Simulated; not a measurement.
# Ba2Ni2F8, a composed functional: a self-consistent calculation at fixed positions

Program: an electronic-structure code (development build), plane waves with its own PAW datasets. The cell matches entry 4103705 of the Crystallography Open Database, at 0.983 times its volume per atom.

## Input

Lengths are in Å, energies in eV and positions fractional. Keys for the starting density, mixing and convergence are left out.

```yaml
crystal:
  lattice:
    - [4.135197, 0.0, 0.0]
    - [2.067599, -7.204357, 0.0]
    - [0.0, 0.0, -5.774422]
  atoms:
    - { symbol: Ba, position: [0.14581, 0.70838, 0.24417] }
    - { symbol: Ba, position: [0.85419, 0.29162, 0.74417] }
    - { symbol: Ni, position: [0.41216, 0.17568, 0.2805] }
    - { symbol: Ni, position: [0.58784, 0.82432, 0.7805] }
    - { symbol: F, position: [0.302, 0.396, 0.4826] }
    - { symbol: F, position: [0.698, 0.604, 0.9826] }
    - { symbol: F, position: [0.3329, 0.3342, 0.0107] }
    - { symbol: F, position: [0.6671, 0.6658, 0.5107] }
    - { symbol: F, position: [0.5243, 0.9514, 0.0939] }
    - { symbol: F, position: [0.4757, 0.0486, 0.5939] }
    - { symbol: F, position: [0.9202, 0.1596, 0.2853] }
    - { symbol: F, position: [0.0798, 0.8404, 0.7853] }
kpoints:
  mp_grid: { grid: [5, 3, 3], shift: [0.0, 0.0, 0.0] }
magnetization:
  spin_polarized: false
scf:
  occupations: { method: tetrahedron }
  lower_state_search: "off"
hamiltonian:
  pseudopotentials: { kind: paw }
  xc: { exchange: { b88: 0.63, slater: 0.37 }, correlation: vwn5 }
basis:
  ecutwfc: 420
```

## Result

- Free energy: -30054.1101 eV per cell, -2504.5092 eV per atom (its zero depends on the PAW datasets)
- Valence electrons: 112
- k-points at the start of the run: 16
- Spin: not polarised

Electrons near each atom are the smooth valence density's integral over a sphere (radii in Å: Ba 1.40, Ni 1.38, F 0.96). The spheres may overlap, only waves up to 11 Å⁻¹ are summed, and the values aren't ionic charges.

| Atom | Electrons |
|---|---|
| Ba 1 | 7.36 |
| Ba 2 | 7.36 |
| Ni 3 | 17.83 |
| Ni 4 | 17.83 |
| F 5 | 6.73 |
| F 6 | 6.73 |
| F 7 | 6.74 |
| F 8 | 6.74 |
| F 9 | 6.72 |
| F 10 | 6.72 |
| F 11 | 6.70 |
| F 12 | 6.70 |

Long-wave Fourier components of the smooth valence density, as its integral over the cell times exp(-iG·r), in electrons:

| h k l | d, Å | Re | Im |
|---|---|---|---|
| 0 1 0 | 7.204 | 13.6 | 0.00 |
| 0 1 1 | 4.506 | -25.7 | 7.96 |
| 0 1 -1 | 4.506 | 25.7 | 7.96 |
| 1 0 0 | 3.975 | -30.6 | 0.00 |
| 1 1 0 | 3.975 | -30.6 | 0.00 |
| 0 2 0 | 3.602 | -23.3 | 0.00 |
| 1 0 1 | 3.274 | -16.2 | 3.66 |
| 1 0 -1 | 3.274 | 16.2 | 3.66 |
| 1 1 1 | 3.274 | 16.2 | -3.66 |
| 1 1 -1 | 3.274 | -16.2 | -3.66 |
| 1 2 0 | 3.134 | 6.77 | 0.00 |
| 1 -1 0 | 3.134 | 6.77 | 0.00 |
| 0 2 1 | 3.056 | -29.5 | 10.6 |
| 0 2 -1 | 3.056 | 29.5 | 10.6 |

This state isn't known to be the ground state.
